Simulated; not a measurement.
# Pt8Ga16Cl, r2SCAN: a self-consistent calculation at fixed positions

Program: an electronic-structure code (development build), plane waves with its own PAW datasets. The cell is a crystal's, with a point defect. It was generated, and needn't be a real material.

## Input

Lengths are in Å, energies in eV and positions fractional. Keys for the starting density, mixing and convergence are left out.

```yaml
crystal:
  lattice:
    - [3.030065, -2.975227, 6.040409]
    - [0.023095, -5.979381, -6.06642]
    - [6.029183, 5.944026, 0.01226]
  atoms:
    - { symbol: Pt, position: [0.997514, 0.998817, 0.999007] }
    - { symbol: Pt, position: [0.002853, 0.001669, 0.501959] }
    - { symbol: Pt, position: [0.497972, 0.99892, 0.747472] }
    - { symbol: Pt, position: [0.502342, 0.004732, 0.251584] }
    - { symbol: Pt, position: [0.000707, 0.506063, 0.000789] }
    - { symbol: Pt, position: [0.997526, 0.497368, 0.498508] }
    - { symbol: Pt, position: [0.500992, 0.496328, 0.746542] }
    - { symbol: Pt, position: [0.490476, 0.499994, 0.243823] }
    - { symbol: Ga, position: [0.123656, 0.873651, 0.187238] }
    - { symbol: Ga, position: [0.126131, 0.879507, 0.686718] }
    - { symbol: Ga, position: [0.622294, 0.872398, 0.936489] }
    - { symbol: Ga, position: [0.632569, 0.874669, 0.432449] }
    - { symbol: Ga, position: [0.126658, 0.37518, 0.189834] }
    - { symbol: Ga, position: [0.121975, 0.373148, 0.685963] }
    - { symbol: Ga, position: [0.620644, 0.377089, 0.937774] }
    - { symbol: Ga, position: [0.624134, 0.374524, 0.438659] }
    - { symbol: Ga, position: [0.376465, 0.622945, 0.55954] }
    - { symbol: Ga, position: [0.38115, 0.62726, 0.061784] }
    - { symbol: Ga, position: [0.877293, 0.626645, 0.313082] }
    - { symbol: Ga, position: [0.868099, 0.620405, 0.806462] }
    - { symbol: Ga, position: [0.370064, 0.121754, 0.561491] }
    - { symbol: Ga, position: [0.375934, 0.129446, 0.070601] }
    - { symbol: Ga, position: [0.870885, 0.126045, 0.314792] }
    - { symbol: Ga, position: [0.876319, 0.123665, 0.808213] }
    - { symbol: Cl, position: [0.249924, 0.29091, 0.896724] }
kpoints:
  mp_grid: { grid: [3, 3, 3], shift: [0.0, 0.0, 0.0] }
magnetization:
  spin_polarized: false
scf:
  occupations: { method: tetrahedron }
  lower_state_search: "off"
hamiltonian:
  pseudopotentials: { kind: paw }
  xc: r2scan
basis:
  ecutwfc: 500
```

## Result

- Free energy: -162033.0070 eV per cell, -6481.3203 eV per atom (its zero depends on the PAW datasets)
- Valence electrons: 359
- k-points at the start of the run: 14
- Spin: not polarised

Electrons near each atom are the smooth valence density's integral over a sphere (radii in Å: Pt 1.40, Ga 1.40, Cl 1.28). The spheres may overlap, only waves up to 11 Å⁻¹ are summed, and the values aren't ionic charges.

| Atom | Electrons |
|---|---|
| Pt 1 | 17.27 |
| Pt 2 | 17.35 |
| Pt 3 | 17.26 |
| Pt 4 | 17.31 |
| Pt 5 | 17.29 |
| Pt 6 | 17.29 |
| Pt 7 | 17.34 |
| Pt 8 | 17.34 |
| Ga 9 | 12.08 |
| Ga 10 | 12.11 |
| Ga 11 | 12.06 |
| Ga 12 | 12.06 |
| Ga 13 | 12.18 |
| Ga 14 | 12.16 |
| Ga 15 | 12.14 |
| Ga 16 | 12.08 |
| Ga 17 | 12.06 |
| Ga 18 | 12.23 |
| Ga 19 | 12.05 |
| Ga 20 | 12.09 |
| Ga 21 | 12.14 |
| Ga 22 | 12.11 |
| Ga 23 | 12.09 |
| Ga 24 | 12.12 |
| Cl 25 | 6.53 |

Long-wave Fourier components of the smooth valence density, as its integral over the cell times exp(-iG·r), in electrons:

| h k l | d, Å | Re | Im |
|---|---|---|---|
| 0 0 1 | 7.271 | 3.25 | 3.03 |
| 0 1 -1 | 7.207 | -6.03 | -2.20 |
| 0 1 0 | 6.982 | -1.68 | -6.53 |
| 1 0 0 | 6.951 | -0.48 | -6.11 |
| 1 -1 0 | 6.050 | 7.75 | 1.08 |
| 1 -1 1 | 5.543 | 5.60 | 5.45 |
| 1 0 -1 | 5.495 | -4.03 | -5.21 |
| 1 0 1 | 4.657 | 0.38 | -3.46 |
| 1 1 -1 | 4.596 | -6.37 | 3.98 |
| 1 1 0 | 4.260 | -4.63 | 1.68 |
| 0 1 -2 | 4.233 | -4.92 | 0.55 |
| 0 1 1 | 4.096 | 0.83 | -2.67 |
| 1 -1 -1 | 4.085 | 4.15 | -2.94 |
| 1 -2 1 | 4.082 | -6.61 | 4.27 |

This state isn't known to be the ground state.
